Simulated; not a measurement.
# Cs2F6Ni, PBE with spin-orbit coupling: a self-consistent calculation at fixed positions

Program: an electronic-structure code (development build), plane waves with its own PAW datasets. The cell is a known structure type with other elements put in, at an estimated volume. It was generated, and needn't be a real material.

## Input

Lengths are in Å, energies in eV and positions fractional. Keys for the starting density, mixing and convergence are left out.

```yaml
crystal:
  lattice:
    - [0.0, 4.445821, 4.445821]
    - [4.445821, 0.0, 4.445821]
    - [4.445821, 4.445821, 0.0]
  atoms:
    - { symbol: Cs, position: [0.25, 0.25, 0.25] }
    - { symbol: Cs, position: [0.75, 0.75, 0.75] }
    - { symbol: F, position: [0.805, 0.195, 0.195] }
    - { symbol: F, position: [0.195, 0.805, 0.195] }
    - { symbol: F, position: [0.195, 0.805, 0.805] }
    - { symbol: F, position: [0.805, 0.195, 0.805] }
    - { symbol: F, position: [0.195, 0.195, 0.805] }
    - { symbol: F, position: [0.805, 0.805, 0.195] }
    - { symbol: Ni, position: [0.0, 0.0, 0.0] }
kpoints:
  mp_grid: { grid: [4, 4, 4], shift: [0.0, 0.0, 0.0] }
magnetization:
  noncollinear: true
  spin_orbit: true
scf:
  occupations: { method: fermi_dirac }
hamiltonian:
  pseudopotentials: { kind: paw_fr }
  xc: pbe
basis:
  ecutwfc: 420
```

## Result

- Free energy: -22043.3929 eV per cell, -2449.2659 eV per atom (its zero depends on the PAW datasets)
- Energy extrapolated to zero smearing: -22043.3929 eV per cell
- Valence electrons: 78
- k-points at the start of the run: 8
- Spin: spinor wavefunctions, with every site's spin moment under 0.01 μB

Electrons near each atom are the smooth valence density's integral over a sphere (radii in Å: Cs 1.40, F 0.96, Ni 1.38). The spheres may overlap, only waves up to 11 Å⁻¹ are summed, and the values aren't ionic charges.

| Atom | Electrons |
|---|---|
| Cs 1 | 6.69 |
| Cs 2 | 6.69 |
| F 3 | 6.72 |
| F 4 | 6.72 |
| F 5 | 6.72 |
| F 6 | 6.72 |
| F 7 | 6.72 |
| F 8 | 6.72 |
| Ni 9 | 20.68 |

Long-wave Fourier components of the smooth valence density, as its integral over the cell times exp(-iG·r), in electrons:

| h k l | d, Å | Re | Im |
|---|---|---|---|
| 0 0 1 | 5.134 | 29.0 | 0.00 |
| 0 1 0 | 5.134 | 29.0 | 0.00 |
| 1 0 0 | 5.134 | 29.0 | 0.00 |
| 1 1 1 | 5.134 | 29.0 | 0.00 |
| 0 1 1 | 4.446 | 20.3 | 0.00 |
| 1 0 1 | 4.446 | 20.3 | 0.00 |
| 1 1 0 | 4.446 | 20.3 | 0.00 |
| 0 1 -1 | 3.144 | 14.0 | 0.00 |
| 1 0 -1 | 3.144 | 14.0 | 0.00 |
| 1 1 2 | 3.144 | 14.0 | 0.00 |
| 1 2 1 | 3.144 | 14.0 | 0.00 |
| 1 -1 0 | 3.144 | 14.0 | 0.00 |
| 2 1 1 | 3.144 | 14.0 | 0.00 |
| 0 1 2 | 2.681 | 10.6 | 0.00 |

This state isn't known to be the ground state.
